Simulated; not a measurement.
# Zn12S11N, r2SCAN: a self-consistent calculation at fixed positions

Program: an electronic-structure code (development build), plane waves with its own PAW datasets. The cell is a crystal's, with a point defect. It was generated, and needn't be a real material.

## Input

Lengths are in Å, energies in eV and positions fractional. Keys for the starting density, mixing and convergence are left out.

```yaml
crystal:
  lattice:
    - [0.0, 5.42099153, 5.42099153]
    - [5.42099153, 0.0, 5.42099153]
    - [8.13148729, 8.13148729, 0.0]
  atoms:
    - { symbol: Zn, position: [0.0, 0.0, 0.0] }
    - { symbol: Zn, position: [0.0, 0.0, 0.333333333] }
    - { symbol: Zn, position: [0.0, 0.0, 0.666666667] }
    - { symbol: Zn, position: [0.0, 0.5, 0.0] }
    - { symbol: Zn, position: [0.0, 0.5, 0.333333333] }
    - { symbol: Zn, position: [0.998963039, 0.500345654, 0.666897103] }
    - { symbol: Zn, position: [0.5, 0.0, 0.0] }
    - { symbol: Zn, position: [0.5, 0.0, 0.333333333] }
    - { symbol: Zn, position: [0.500345654, 0.998963039, 0.666897103] }
    - { symbol: Zn, position: [0.500345654, 0.500345654, 0.999308692] }
    - { symbol: Zn, position: [0.5, 0.5, 0.333333333] }
    - { symbol: Zn, position: [0.500345654, 0.500345654, 0.666897103] }
    - { symbol: S, position: [0.125, 0.125, 0.083333333] }
    - { symbol: S, position: [0.125, 0.125, 0.416666667] }
    - { symbol: S, position: [0.125, 0.125, 0.75] }
    - { symbol: S, position: [0.125, 0.625, 0.083333333] }
    - { symbol: S, position: [0.125, 0.625, 0.416666667] }
    - { symbol: S, position: [0.125, 0.625, 0.75] }
    - { symbol: S, position: [0.625, 0.125, 0.083333333] }
    - { symbol: S, position: [0.625, 0.125, 0.416666667] }
    - { symbol: S, position: [0.625, 0.125, 0.75] }
    - { symbol: S, position: [0.625, 0.625, 0.083333333] }
    - { symbol: S, position: [0.625, 0.625, 0.416666667] }
    - { symbol: "N", position: [0.625, 0.625, 0.75], spin: 1.0 }
kpoints:
  mp_grid: { grid: [3, 3, 2], shift: [0.0, 0.0, 0.5] }
magnetization:
  spin_polarized: true
scf:
  occupations: { method: fermi_dirac }
hamiltonian:
  pseudopotentials: { kind: paw }
  xc: r2scan
basis:
  ecutwfc: 500
```

## Result

- Free energy: -50275.3030 eV per cell, -2094.8043 eV per atom (its zero depends on the PAW datasets)
- Energy extrapolated to zero smearing: -50275.2624 eV per cell
- Valence electrons: 215
- k-points at the start of the run: 6
- Spin: collinear

Electrons near each atom are the smooth valence density's integral over a sphere (radii in Å: Zn 1.40, S 1.32, N 1.02). The spheres may overlap, only waves up to 11 Å⁻¹ are summed, and the values aren't ionic charges. The spin moments are the program's own, from other spheres that don't overlap.

| Atom | Electrons | Spin moment, μB |
|---|---|---|
| Zn 1 | 11.41 | 0.00 |
| Zn 2 | 11.41 | 0.00 |
| Zn 3 | 11.41 | 0.00 |
| Zn 4 | 11.41 | 0.00 |
| Zn 5 | 11.41 | 0.00 |
| Zn 6 | 11.26 | 0.01 |
| Zn 7 | 11.41 | 0.00 |
| Zn 8 | 11.41 | 0.00 |
| Zn 9 | 11.26 | 0.01 |
| Zn 10 | 11.27 | 0.00 |
| Zn 11 | 11.41 | 0.00 |
| Zn 12 | 11.25 | 0.01 |
| S 13 | 5.47 | 0.00 |
| S 14 | 5.47 | 0.00 |
| S 15 | 5.45 | 0.03 |
| S 16 | 5.46 | 0.01 |
| S 17 | 5.46 | 0.01 |
| S 18 | 5.45 | 0.03 |
| S 19 | 5.46 | 0.01 |
| S 20 | 5.46 | 0.01 |
| S 21 | 5.45 | 0.03 |
| S 22 | 5.46 | 0.01 |
| S 23 | 5.46 | 0.01 |
| N 24 | 4.45 | 0.75 |

Long-wave Fourier components of the smooth valence density, as its integral over the cell times exp(-iG·r), in electrons:

| h k l | d, Å | Re | Im |
|---|---|---|---|
| 0 0 1 | 9.389 | 0.05 | -0.61 |
| 1 1 1 | 6.639 | -0.26 | 0.07 |
| 0 1 0 | 6.260 | 0.23 | -0.08 |
| 1 0 0 | 6.260 | 0.23 | -0.08 |
| 0 1 1 | 6.260 | 0.10 | 0.14 |
| 1 0 1 | 6.260 | 0.10 | 0.14 |
| 1 1 0 | 5.421 | 0.00 | -0.03 |
| 1 1 2 | 5.421 | -0.09 | -0.05 |
| 0 0 2 | 4.695 | -0.04 | 0.15 |
| 0 1 -1 | 4.554 | 0.13 | 0.07 |
| 1 0 -1 | 4.554 | 0.13 | 0.07 |
| 0 1 2 | 4.554 | 0.17 | -0.19 |
| 1 0 2 | 4.554 | 0.17 | -0.19 |
| 1 -1 0 | 3.833 | 0.37 | 0.00 |

This state isn't known to be the ground state.
